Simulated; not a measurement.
# S4F4Ru4, PBE: a self-consistent calculation at fixed positions

Program: an electronic-structure code (development build), plane waves with its own PAW datasets. The cell is a known structure type with other elements put in, then strained and with its atoms displaced. It was generated, and needn't be a real material.

## Input

Lengths are in Å, energies in eV and positions fractional. Keys for the starting density, mixing and convergence are left out.

```yaml
crystal:
  lattice:
    - [5.486107, 0.167006, -0.024883]
    - [0.167006, 5.503747, -0.098141]
    - [-0.024883, -0.098141, 5.620214]
  atoms:
    - { symbol: S, position: [0.634792, 0.635969, 0.636307] }
    - { symbol: S, position: [0.853377, 0.354351, 0.167482] }
    - { symbol: S, position: [0.141264, 0.847474, 0.346998] }
    - { symbol: S, position: [0.354455, 0.141352, 0.853467] }
    - { symbol: F, position: [0.420348, 0.394161, 0.395008] }
    - { symbol: F, position: [0.08922, 0.577716, 0.916369] }
    - { symbol: F, position: [0.90592, 0.090885, 0.593763] }
    - { symbol: F, position: [0.592183, 0.901586, 0.087348] }
    - { symbol: Ru, position: [0.999568, 0.009466, 0.999657] }
    - { symbol: Ru, position: [0.493415, 0.004202, 0.498455] }
    - { symbol: Ru, position: [0.491605, 0.502018, 0.98793] }
    - { symbol: Ru, position: [0.002577, 0.503214, 0.507334] }
kpoints:
  mp_grid: { grid: [4, 4, 3], shift: [0.5, 0.0, 0.0] }
magnetization:
  spin_polarized: false
scf:
  occupations: { method: fermi_dirac, width: 0.0429 }
  lower_state_search: "off"
hamiltonian:
  pseudopotentials: { kind: paw }
  xc: pbe
basis:
  ecutwfc: 420
```

## Result

- Free energy: -30352.2233 eV per cell, -2529.3519 eV per atom (its zero depends on the PAW datasets)
- Energy extrapolated to zero smearing: -30352.1976 eV per cell
- Valence electrons: 116
- k-points at the start of the run: 24
- Spin: not polarised

Electrons near each atom are the smooth valence density's integral over a sphere (radii in Å: S 1.32, F 0.96, Ru 1.40). The spheres may overlap, only waves up to 11 Å⁻¹ are summed, and the values aren't ionic charges.

| Atom | Electrons |
|---|---|
| S 1 | 5.58 |
| S 2 | 5.64 |
| S 3 | 5.52 |
| S 4 | 5.59 |
| F 5 | 6.65 |
| F 6 | 6.65 |
| F 7 | 6.64 |
| F 8 | 6.64 |
| Ru 9 | 15.18 |
| Ru 10 | 15.16 |
| Ru 11 | 15.11 |
| Ru 12 | 15.21 |

Long-wave Fourier components of the smooth valence density, as its integral over the cell times exp(-iG·r), in electrons:

| h k l | d, Å | Re | Im |
|---|---|---|---|
| 0 0 1 | 5.617 | 0.02 | 0.40 |
| 0 1 0 | 5.494 | -0.39 | -1.42 |
| 1 0 0 | 5.478 | -0.35 | -0.93 |
| 1 1 0 | 4.002 | -0.15 | 3.47 |
| 0 1 -1 | 3.998 | -0.29 | 4.51 |
| 1 0 -1 | 3.937 | 0.05 | -4.29 |
| 1 0 1 | 3.908 | 0.33 | 2.59 |
| 0 1 1 | 3.861 | -0.21 | 3.05 |
| 1 -1 0 | 3.767 | -0.08 | 4.16 |
| 1 1 -1 | 3.308 | 24.6 | 1.89 |
| 1 1 1 | 3.213 | 24.9 | -2.09 |
| 1 -1 1 | 3.156 | 24.0 | 5.37 |
| 1 -1 -1 | 3.102 | 25.6 | 0.97 |
| 0 0 2 | 2.809 | 41.3 | 0.92 |

This state isn't known to be the ground state.
